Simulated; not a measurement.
# Tl3Lu, r2SCAN: a self-consistent calculation at fixed positions

Program: an electronic-structure code (development build), plane waves with its own PAW datasets. The cell matches entry 1522815 of the Crystallography Open Database, at 1.031 times its volume per atom.

## Input

Lengths are in Å, energies in eV and positions fractional. Keys for the starting density, mixing and convergence are left out.

```yaml
crystal:
  lattice:
    - [4.685083, 0.0, 0.0]
    - [0.0, 4.685083, 0.0]
    - [0.0, 0.0, 4.685083]
  atoms:
    - { symbol: Tl, position: [0.0, 0.5, 0.5] }
    - { symbol: Tl, position: [0.5, 0.0, 0.5] }
    - { symbol: Tl, position: [0.5, 0.5, 0.0] }
    - { symbol: Lu, position: [0.0, 0.0, 0.0] }
kpoints:
  mp_grid: { grid: [4, 4, 4], shift: [0.0, 0.0, 0.0] }
magnetization:
  spin_polarized: false
scf:
  occupations: { method: fermi_dirac }
  lower_state_search: "off"
hamiltonian:
  pseudopotentials: { kind: paw }
  xc: r2scan
basis:
  ecutwfc: 500
```

## Result

- Free energy: -49120.3066 eV per cell, -12280.0767 eV per atom (its zero depends on the PAW datasets)
- Energy extrapolated to zero smearing: -49120.2816 eV per cell
- Valence electrons: 64
- k-points at the start of the run: 10
- Spin: not polarised

Electrons near each atom are the smooth valence density's integral over a sphere (radii in Å: Tl 1.40, Lu 1.40). The spheres may overlap, only waves up to 11 Å⁻¹ are summed, and the values aren't ionic charges.

| Atom | Electrons |
|---|---|
| Tl 1 | 11.35 |
| Tl 2 | 11.35 |
| Tl 3 | 11.35 |
| Lu 4 | 22.73 |

Long-wave Fourier components of the smooth valence density, as its integral over the cell times exp(-iG·r), in electrons:

| h k l | d, Å | Re | Im |
|---|---|---|---|
| 0 0 1 | 4.685 | 11.0 | 0.00 |
| 0 1 0 | 4.685 | 11.0 | 0.00 |
| 1 0 0 | 4.685 | 11.0 | 0.00 |
| 0 1 1 | 3.313 | 10.3 | 0.00 |
| 0 1 -1 | 3.313 | 10.3 | 0.00 |
| 1 0 1 | 3.313 | 10.3 | 0.00 |
| 1 0 -1 | 3.313 | 10.3 | 0.00 |
| 1 1 0 | 3.313 | 10.3 | 0.00 |
| 1 -1 0 | 3.313 | 10.3 | 0.00 |
| 1 1 1 | 2.705 | 34.4 | 0.00 |
| 1 1 -1 | 2.705 | 34.4 | 0.00 |
| 1 -1 1 | 2.705 | 34.4 | 0.00 |
| 1 -1 -1 | 2.705 | 34.4 | 0.00 |
| 0 0 2 | 2.342 | 29.4 | 0.00 |

This state isn't known to be the ground state.
